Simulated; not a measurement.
# Si2Ru2Dy2, PBE: a self-consistent calculation at fixed positions

Program: an electronic-structure code (development build), plane waves with its own PAW datasets. The cell is a known structure type with other elements put in, then strained and with its atoms displaced. It was generated, and needn't be a real material.

## Input

Lengths are in Å, energies in eV and positions fractional. Keys for the starting density, mixing and convergence are left out.

```yaml
crystal:
  lattice:
    - [4.117033, -0.039877, 0.024556]
    - [-0.039877, 4.092297, 0.043271]
    - [0.039249, 0.069163, 6.494798]
  atoms:
    - { symbol: Si, position: [0.308472, 0.220286, 0.180801] }
    - { symbol: Si, position: [0.738968, 0.7479, 0.806608] }
    - { symbol: Ru, position: [0.756295, 0.244808, 0.988345] }
    - { symbol: Ru, position: [0.23218, 0.691273, 0.000388] }
    - { symbol: Dy, position: [0.244341, 0.223828, 0.681558] }
    - { symbol: Dy, position: [0.791513, 0.782982, 0.331233] }
kpoints:
  mp_grid: { grid: [5, 5, 3], shift: [0.0, 0.0, 0.5] }
magnetization:
  spin_polarized: false
scf:
  occupations: { method: fermi_dirac }
  lower_state_search: "off"
hamiltonian:
  pseudopotentials: { kind: paw }
  xc: pbe
basis:
  ecutwfc: 420
```

## Result

- Free energy: -34236.1972 eV per cell, -5706.0329 eV per atom (its zero depends on the PAW datasets)
- Energy extrapolated to zero smearing: -34235.4345 eV per cell
- Valence electrons: 80
- k-points at the start of the run: 38
- Spin: not polarised

Electrons near each atom are the smooth valence density's integral over a sphere (radii in Å: Si 1.40, Ru 1.40, Dy 1.40). The spheres may overlap, only waves up to 11 Å⁻¹ are summed, and the values aren't ionic charges.

| Atom | Electrons |
|---|---|
| Si 1 | 4.06 |
| Si 2 | 3.95 |
| Ru 3 | 15.67 |
| Ru 4 | 15.61 |
| Dy 5 | 18.05 |
| Dy 6 | 18.00 |

Long-wave Fourier components of the smooth valence density, as its integral over the cell times exp(-iG·r), in electrons:

| h k l | d, Å | Re | Im |
|---|---|---|---|
| 0 0 1 | 6.493 | 14.9 | 1.76 |
| 1 0 0 | 4.116 | 5.37 | -0.30 |
| 0 1 0 | 4.091 | 2.05 | -0.89 |
| 1 0 1 | 3.496 | 20.3 | -3.07 |
| 0 1 1 | 3.495 | 16.5 | -2.47 |
| 1 0 -1 | 3.457 | -21.3 | 1.42 |
| 0 1 -1 | 3.428 | -28.1 | -1.06 |
| 0 0 2 | 3.247 | 2.81 | 2.56 |
| 1 -1 0 | 2.930 | 8.07 | 0.32 |
| 1 1 0 | 2.874 | -7.40 | 7.50 |
| 1 -1 -1 | 2.678 | -27.3 | 3.73 |
| 1 -1 1 | 2.665 | -26.4 | 3.46 |
| 1 1 1 | 2.651 | 32.1 | 1.70 |
| 1 1 -1 | 2.605 | 18.2 | 3.06 |

This state isn't known to be the ground state.
